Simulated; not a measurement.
# KNdS2, PBE +U with spin-orbit coupling: a self-consistent calculation at fixed positions

Program: an electronic-structure code (development build), plane waves with its own PAW datasets. The cell is strained, with displaced atoms. It was generated, and needn't be a real material.

## Input

Lengths are in Å, energies in eV and positions fractional. Keys for the starting density, mixing and convergence are left out.

```yaml
crystal:
  lattice:
    - [4.042106, 0.08792, 0.029945]
    - [-1.944912, 3.632897, -0.032807]
    - [-1.943159, 1.145544, 7.16479]
  atoms:
    - { symbol: K, position: [0.970794, 0.957925, 0.02554] }
    - { symbol: Nd, position: [0.454085, 0.472387, 0.483694], spin: 3, spin_axis: [0.86951, -0.43093, -0.24136] }
    - { symbol: S, position: [0.187622, 0.701051, 0.686585] }
    - { symbol: S, position: [0.71718, 0.178019, 0.305864] }
kpoints:
  mp_grid: { grid: [5, 5, 3], shift: [0.5, 0.0, 0.0] }
magnetization:
  noncollinear: true
  spin_orbit: true
scf:
  occupations: { method: fermi_dirac }
hamiltonian:
  pseudopotentials: { kind: paw_fr }
  xc: pbe
  hubbard:
    projectors: all-electron-ortho-atomic
    sites: [{ species: Nd, l: f, u_eff: 4.73 }]
basis:
  ecutwfc: 420
```

## Result

- Free energy: -10686.5179 eV per cell, -2671.6295 eV per atom (its zero depends on the PAW datasets)
- Energy extrapolated to zero smearing: -10686.5179 eV per cell
- Valence electrons: 35
- k-points at the start of the run: 75
- Spin: spinor wavefunctions
- Total spin moment of the cell: about (2.5, -1.2, -0.7) μB

Electrons near each atom are the smooth valence density's integral over a sphere (radii in Å: K 1.40, Nd 1.40, S 1.32). The spheres may overlap, only waves up to 11 Å⁻¹ are summed, and the values aren't ionic charges. The spin moments are the program's own, under a smooth weight round each atom that overlaps its neighbours', so an atom can show some of a neighbour's spin and they needn't add up to the total.

| Atom | Electrons | Spin moment (x, y, z), μB |
|---|---|---|
| K 1 | 7.85 | 0.00, 0.00, 0.00 |
| Nd 2 | 11.54 | 2.35, -1.17, -0.63 |
| S 3 | 5.40 | -0.01, 0.01, 0.00 |
| S 4 | 5.49 | -0.01, 0.00, 0.00 |

Eigenvalues of the Hubbard occupation matrices (spin and orbital together):

- Nd 2 4f: 0.00 0.00 0.00 0.01 0.01 0.01 0.01 0.02 0.02 0.03 0.04 1.00 1.00 1.00

Long-wave Fourier components of the smooth valence density, as its integral over the cell times exp(-iG·r), in electrons:

| h k l | d, Å | Re | Im |
|---|---|---|---|
| 0 0 1 | 7.185 | -7.99 | -2.51 |
| 0 1 0 | 3.628 | -1.71 | 0.34 |
| 0 0 2 | 3.592 | 8.13 | -0.45 |
| 1 0 0 | 3.560 | -1.19 | -0.96 |
| 0 1 1 | 3.467 | 7.09 | 0.12 |
| 1 -1 -1 | 3.424 | -0.49 | 0.17 |
| 1 0 -1 | 3.410 | 6.58 | 1.56 |
| 1 -1 0 | 3.327 | 6.53 | 0.91 |
| 0 1 -1 | 3.050 | 16.1 | 4.36 |
| 1 0 1 | 3.008 | 15.8 | 4.19 |
| 1 -1 -2 | 2.899 | 15.1 | 0.04 |
| 0 1 2 | 2.782 | 1.85 | -1.21 |
| 1 0 -2 | 2.754 | 0.97 | 2.44 |
| 1 -1 1 | 2.731 | 1.14 | -2.49 |

This state isn't known to be the ground state. An open f shell has many self-consistent states, and a run often ends in a higher one.
